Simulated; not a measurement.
# Al4Ti4Cu8, PBE: a self-consistent calculation at fixed positions

Program: an electronic-structure code (development build), plane waves with its own PAW datasets. The cell is strained, with displaced atoms. It was generated, and needn't be a real material.

## Input

Lengths are in Å, energies in eV and positions fractional. Keys for the starting density, mixing and convergence are left out.

```yaml
crystal:
  lattice:
    - [-6.043764, -0.023728, 0.054274]
    - [-0.054274, -0.163416, 6.05435]
    - [3.018473, 6.158134, 2.836622]
  atoms:
    - { symbol: Al, position: [0.998994, 0.002191, 0.003483] }
    - { symbol: Al, position: [0.491601, 0.49882, 0.997112] }
    - { symbol: Al, position: [0.747673, 0.760045, 0.498639] }
    - { symbol: Al, position: [0.259182, 0.234818, 0.50933] }
    - { symbol: Ti, position: [0.742851, 0.259647, 0.496276] }
    - { symbol: Ti, position: [0.24678, 0.763355, 0.493388] }
    - { symbol: Ti, position: [0.008496, 0.505424, 0.005643] }
    - { symbol: Ti, position: [0.498585, 0.996597, 0.004652] }
    - { symbol: Cu, position: [0.868064, 0.141649, 0.243738] }
    - { symbol: Cu, position: [0.370253, 0.626999, 0.251061] }
    - { symbol: Cu, position: [0.629684, 0.87136, 0.754212] }
    - { symbol: Cu, position: [0.129712, 0.372147, 0.755137] }
    - { symbol: Cu, position: [0.639824, 0.374201, 0.75341] }
    - { symbol: Cu, position: [0.124651, 0.861547, 0.754184] }
    - { symbol: Cu, position: [0.874759, 0.628203, 0.257405] }
    - { symbol: Cu, position: [0.373657, 0.117912, 0.24592] }
kpoints:
  mp_grid: { grid: [4, 3, 3], shift: [0.0, 0.0, 0.0] }
magnetization:
  spin_polarized: false
scf:
  occupations: { method: fermi_dirac }
  lower_state_search: "off"
hamiltonian:
  pseudopotentials: { kind: paw }
  xc: pbe
basis:
  ecutwfc: 420
```

## Result

- Free energy: -65154.6361 eV per cell, -4072.1648 eV per atom (its zero depends on the PAW datasets)
- Energy extrapolated to zero smearing: -65154.5159 eV per cell
- Valence electrons: 212
- k-points at the start of the run: 19
- Spin: not polarised

Electrons near each atom are the smooth valence density's integral over a sphere (radii in Å: Al 1.40, Ti 1.40, Cu 1.40). The spheres may overlap, only waves up to 11 Å⁻¹ are summed, and the values aren't ionic charges.

| Atom | Electrons |
|---|---|
| Al 1 | 2.26 |
| Al 2 | 2.26 |
| Al 3 | 2.26 |
| Al 4 | 2.21 |
| Ti 5 | 10.91 |
| Ti 6 | 10.91 |
| Ti 7 | 10.95 |
| Ti 8 | 10.93 |
| Cu 9 | 18.78 |
| Cu 10 | 18.79 |
| Cu 11 | 18.77 |
| Cu 12 | 18.75 |
| Cu 13 | 18.74 |
| Cu 14 | 18.77 |
| Cu 15 | 18.75 |
| Cu 16 | 18.82 |

Long-wave Fourier components of the smooth valence density, as the integral over the cell of the density times exp(-iG·r), in electrons:

| h k l | d, Å | Re | Im |
|---|---|---|---|
| 0 0 1 | 6.221 | 2.10 | -1.25 |
| 0 1 0 | 5.556 | -0.95 | 1.25 |
| 1 0 -1 | 5.451 | 1.32 | -2.32 |
| 1 0 0 | 5.421 | 0.74 | 0.47 |
| 0 1 1 | 5.329 | -0.08 | -1.65 |
| 1 1 0 | 4.313 | -0.11 | -1.13 |
| 1 -1 -1 | 4.237 | 0.08 | 0.17 |
| 1 1 -1 | 3.618 | -27.2 | 1.32 |
| 1 -1 0 | 3.556 | -33.6 | -1.58 |
| 0 1 -1 | 3.508 | 1.77 | -0.28 |
| 1 1 1 | 3.475 | -29.7 | 0.93 |
| 1 -1 -2 | 3.451 | -25.7 | -1.49 |
| 1 0 -2 | 3.431 | -1.01 | -2.25 |
| 1 0 1 | 3.408 | -0.95 | 0.17 |

This state isn't known to be the ground state.
